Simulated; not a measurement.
# Al2Ge2K2, PBE0: a self-consistent calculation at fixed positions

Program: an electronic-structure code (development build), plane waves with its own PAW datasets. The cell is a known structure type with other elements put in, at an estimated volume. It was generated, and needn't be a real material.

## Input

Lengths are in Å, energies in eV and positions fractional. Keys for the starting density, mixing and convergence are left out.

```yaml
crystal:
  lattice:
    - [4.620298, 0.0, 0.0]
    - [0.0, 4.620298, 0.0]
    - [0.0, 0.0, 8.245025]
  atoms:
    - { symbol: Al, position: [0.75, 0.25, 0.0] }
    - { symbol: Al, position: [0.25, 0.75, 0.0] }
    - { symbol: Ge, position: [0.25, 0.25, 0.223] }
    - { symbol: Ge, position: [0.75, 0.75, 0.777] }
    - { symbol: K, position: [0.25, 0.25, 0.622] }
    - { symbol: K, position: [0.75, 0.75, 0.378] }
kpoints:
  mp_grid: { grid: [3, 3, 1], shift: [0, 0, 0] }
magnetization:
  spin_polarized: false
scf:
  occupations: { method: gaussian, width: 0.1206 }
hamiltonian:
  pseudopotentials: { kind: paw }
  xc: pbe0
basis:
  ecutwfc: 420
```

## Result

The hybrid ran on the mesh above. Its free energy and density were then corrected to a 4×4×3 mesh, by adding the change that a PBE run showed between the two meshes.

- Free energy: -12745.5232 eV per cell, -2124.2539 eV per atom (its zero depends on the PAW datasets)
- Valence electrons: 52
- k-points at the start of the run: 3
- Spin: not polarised

Electrons near each atom are the smooth valence density's integral over a sphere (radii in Å: Al 1.40, Ge 1.40, K 1.40). The spheres may overlap, only waves up to 11 Å⁻¹ are summed, and the values aren't ionic charges.

| Atom | Electrons |
|---|---|
| Al 1 | 1.65 |
| Al 2 | 1.65 |
| Ge 3 | 12.73 |
| Ge 4 | 12.73 |
| K 5 | 7.83 |
| K 6 | 7.83 |

Long-wave Fourier components of the smooth valence density, as its integral over the cell times exp(-iG·r), in electrons:

| h k l | d, Å | Re | Im |
|---|---|---|---|
| 0 0 1 | 8.245 | -2.30 | 0.00 |
| 0 0 2 | 4.122 | -18.7 | 0.00 |
| 0 1 1 | 4.031 | -13.5 | 0.00 |
| 0 1 -1 | 4.031 | 13.5 | 0.00 |
| 1 0 1 | 4.031 | -13.5 | 0.00 |
| 1 0 -1 | 4.031 | 13.5 | 0.00 |
| 1 1 0 | 3.267 | -29.9 | 0.00 |
| 1 -1 0 | 3.267 | 29.9 | 0.00 |
| 0 1 2 | 3.076 | -16.8 | 0.00 |
| 0 1 -2 | 3.076 | 16.8 | 0.00 |
| 1 0 2 | 3.076 | -16.8 | 0.00 |
| 1 0 -2 | 3.076 | 16.8 | 0.00 |
| 1 1 1 | 3.037 | 5.05 | 0.00 |
| 1 1 -1 | 3.037 | 5.05 | 0.00 |

This state isn't known to be the ground state.
